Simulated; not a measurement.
# Pb2Cs2I4Br2, a composed functional: a self-consistent calculation at fixed positions

Program: an electronic-structure code (development build), plane waves with its own PAW datasets. The cell is a slab in vacuum. It was generated, and needn't be a real material.

## Input

Lengths are in Å, energies in eV and positions fractional. Keys for the starting density, mixing and convergence are left out.

```yaml
crystal:
  lattice:
    - [7.840971, 0.0, 0.0]
    - [-0.311425, 15.478334, 0.0]
    - [0.0, 0.0, 15.697333]
  atoms:
    - { symbol: Pb, position: [0.328736, 0.980946, 0.216049] }
    - { symbol: Pb, position: [0.32652, 0.48345, 0.214998] }
    - { symbol: Cs, position: [0.593474, 0.243823, 0.119822] }
    - { symbol: Cs, position: [0.714849, 0.743641, 0.052154] }
    - { symbol: I, position: [0.178831, 0.143328, 0.094688] }
    - { symbol: I, position: [0.143213, 0.629177, 0.073025] }
    - { symbol: I, position: [0.104407, 0.851299, 0.078241] }
    - { symbol: I, position: [0.19148, 0.347709, 0.072507] }
    - { symbol: Br, position: [0.647105, 0.998248, 0.088976] }
    - { symbol: Br, position: [0.667751, 0.499018, 0.075334] }
kpoints:
  mp_grid: { grid: [3, 2, 1], shift: [0.0, 0.5, 0.0] }
magnetization:
  spin_polarized: false
scf:
  occupations: { method: fermi_dirac }
  lower_state_search: "off"
hamiltonian:
  pseudopotentials: { kind: paw }
  xc: { exchange: rpw86, correlation: lda }
basis:
  ecutwfc: 420
```

## Result

- Free energy: -71982.8156 eV per cell, -7198.2816 eV per atom (its zero depends on the PAW datasets)
- Energy extrapolated to zero smearing: -71982.7842 eV per cell
- Valence electrons: 128
- k-points at the start of the run: 3
- Spin: not polarised

Electrons near each atom are the smooth valence density's integral over a sphere (radii in Å: Pb 1.40, Cs 1.40, I 1.40, Br 1.40). The spheres may overlap, only waves up to 11 Å⁻¹ are summed, and the values aren't ionic charges.

| Atom | Electrons |
|---|---|
| Pb 1 | 11.75 |
| Pb 2 | 11.74 |
| Cs 3 | 6.65 |
| Cs 4 | 6.65 |
| I 5 | 15.05 |
| I 6 | 15.02 |
| I 7 | 15.05 |
| I 8 | 15.05 |
| Br 9 | 5.96 |
| Br 10 | 5.95 |

Long-wave Fourier components of the smooth valence density, as its integral over the cell times exp(-iG·r), in electrons:

| h k l | d, Å | Re | Im |
|---|---|---|---|
| 0 0 1 | 15.697 | 90.8 | -73.5 |
| 0 1 0 | 15.478 | -0.86 | -0.91 |
| 0 1 1 | 11.021 | -6.22 | -0.37 |
| 0 1 -1 | 11.021 | 2.13 | 3.18 |
| 0 0 2 | 7.849 | 24.1 | -85.7 |
| 1 0 0 | 7.839 | 8.60 | -50.8 |
| 0 2 0 | 7.739 | 8.24 | 3.32 |
| 1 -1 0 | 7.051 | 9.72 | -9.33 |
| 1 0 1 | 7.013 | -18.8 | -27.4 |
| 1 0 -1 | 7.013 | 50.3 | -32.4 |
| 0 1 2 | 7.000 | -8.95 | 4.84 |
| 0 1 -2 | 7.000 | 0.12 | 7.93 |
| 0 2 1 | 6.941 | -4.98 | -14.9 |
| 0 2 -1 | 6.941 | -10.6 | 15.3 |

This state isn't known to be the ground state.
